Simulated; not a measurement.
# CdOSe2, a composed functional: a self-consistent calculation at fixed positions

Program: an electronic-structure code (development build), plane waves with its own PAW datasets. The cell is a known structure type with other elements put in, then strained and with its atoms displaced. It was generated, and needn't be a real material.

## Input

Lengths are in Å, energies in eV and positions fractional. Keys for the starting density, mixing and convergence are left out.

```yaml
crystal:
  lattice:
    - [1.781252, 3.027779, -0.062422]
    - [-1.624535, 2.937298, -0.007674]
    - [-0.102287, -0.07561, 6.307458]
  atoms:
    - { symbol: Cd, position: [0.991929, 0.027969, 0.004273] }
    - { symbol: O, position: [0.005621, 0.994238, 0.492415] }
    - { symbol: Se, position: [0.339589, 0.325008, 0.247781] }
    - { symbol: Se, position: [0.689093, 0.636437, 0.749873] }
kpoints:
  mp_grid: { grid: [6, 6, 3], shift: [0.0, 0.0, 0.5] }
magnetization:
  spin_polarized: false
scf:
  occupations: { method: methfessel_paxton, width: 0.1102 }
  lower_state_search: "off"
hamiltonian:
  pseudopotentials: { kind: paw }
  xc: { exchange: r2scan, correlation: pbe }
basis:
  ecutwfc: 500
```

## Result

- Free energy: -19785.8713 eV per cell, -4946.4678 eV per atom (its zero depends on the PAW datasets)
- Energy extrapolated to zero smearing: -19785.8712 eV per cell
- Valence electrons: 58
- k-points at the start of the run: 56
- Spin: not polarised

Electrons near each atom are the smooth valence density's integral over a sphere (radii in Å: Cd 1.40, O 0.95, Se 1.40). The spheres may overlap, only waves up to 11 Å⁻¹ are summed, and the values aren't ionic charges.

| Atom | Electrons |
|---|---|
| Cd 1 | 19.26 |
| O 2 | 5.35 |
| Se 3 | 15.05 |
| Se 4 | 15.02 |

Long-wave Fourier components of the smooth valence density, as its integral over the cell times exp(-iG·r), in electrons:

| h k l | d, Å | Re | Im |
|---|---|---|---|
| 0 0 1 | 6.304 | 12.5 | -0.74 |
| 0 0 2 | 3.152 | -4.00 | -0.65 |
| 1 0 0 | 3.022 | 8.03 | 1.41 |
| 1 1 0 | 2.979 | 7.20 | -1.98 |
| 0 1 0 | 2.889 | 5.46 | -3.56 |
| 1 0 -1 | 2.768 | 26.6 | -0.44 |
| 1 1 -1 | 2.717 | -9.41 | -1.46 |
| 1 0 1 | 2.684 | -9.56 | 1.74 |
| 1 1 1 | 2.670 | 25.6 | -1.40 |
| 0 1 1 | 2.642 | -8.44 | -4.94 |
| 0 1 -1 | 2.611 | 24.1 | 0.07 |
| 1 0 -2 | 2.226 | 21.8 | -0.20 |
| 1 1 -2 | 2.190 | 21.4 | -0.93 |
| 0 1 2 | 2.147 | 21.9 | -0.67 |

This state isn't known to be the ground state.
